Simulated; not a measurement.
# FeO3Y, r2SCAN: a self-consistent calculation at fixed positions

Program: an electronic-structure code (development build), plane waves with its own PAW datasets. The cell is a known structure type with other elements put in, at an estimated volume. It was generated, and needn't be a real material.

## Input

Lengths are in Å, energies in eV and positions fractional. Keys for the starting density, mixing and convergence are left out.

```yaml
crystal:
  lattice:
    - [3.99510954, 0.0, 0.0]
    - [0.0, 3.99510954, 0.0]
    - [0.0, 0.0, 3.99510954]
  atoms:
    - { symbol: Fe, position: [0.0, 0.0, 0.0], spin: 5.0 }
    - { symbol: O, position: [0.5, 0.0, 0.0] }
    - { symbol: O, position: [0.0, 0.5, 0.0] }
    - { symbol: O, position: [0.0, 0.0, 0.5] }
    - { symbol: "Y", position: [0.5, 0.5, 0.5] }
kpoints:
  mp_grid: { grid: [5, 5, 5], shift: [0.5, 0.5, 0.5] }
magnetization:
  spin_polarized: true
scf:
  occupations: { method: fermi_dirac }
hamiltonian:
  pseudopotentials: { kind: paw }
  xc: r2scan
basis:
  ecutwfc: 500
```

## Result

- Free energy: -10055.2860 eV per cell, -2011.0572 eV per atom (its zero depends on the PAW datasets)
- Energy extrapolated to zero smearing: -10055.2659 eV per cell
- Valence electrons: 45
- k-points at the start of the run: 10
- Spin: collinear
- Total spin moment of the cell: about 4.7 μB

Electrons near each atom are the smooth valence density's integral over a sphere (radii in Å: Fe 1.40, O 0.95, Y 1.40). The spheres may overlap, only waves up to 11 Å⁻¹ are summed, and the values aren't ionic charges. The spin moments are the program's own, from other spheres that don't overlap.

| Atom | Electrons | Spin moment, μB |
|---|---|---|
| Fe 1 | 15.96 | 3.82 |
| O 2 | 5.69 | 0.20 |
| O 3 | 5.69 | 0.20 |
| O 4 | 5.69 | 0.20 |
| Y 5 | 8.43 | -0.01 |

Long-wave Fourier components of the smooth valence density, as the integral over the cell of the density times exp(-iG·r), in electrons:

| h k l | d, Å | Re | Im |
|---|---|---|---|
| 0 0 1 | 3.995 | 11.3 | 0.00 |
| 0 1 0 | 3.995 | 11.3 | 0.00 |
| 1 0 0 | 3.995 | 11.3 | 0.00 |
| 0 1 1 | 2.825 | 11.2 | 0.00 |
| 0 1 -1 | 2.825 | 11.2 | 0.00 |
| 1 0 1 | 2.825 | 11.2 | 0.00 |
| 1 0 -1 | 2.825 | 11.2 | 0.00 |
| 1 1 0 | 2.825 | 11.2 | 0.00 |
| 1 -1 0 | 2.825 | 11.2 | 0.00 |
| 1 1 1 | 2.307 | -5.10 | 0.00 |
| 1 1 -1 | 2.307 | -5.10 | 0.00 |
| 1 -1 1 | 2.307 | -5.10 | 0.00 |
| 1 -1 -1 | 2.307 | -5.10 | 0.00 |
| 0 0 2 | 1.998 | 20.2 | 0.00 |

This state isn't known to be the ground state.
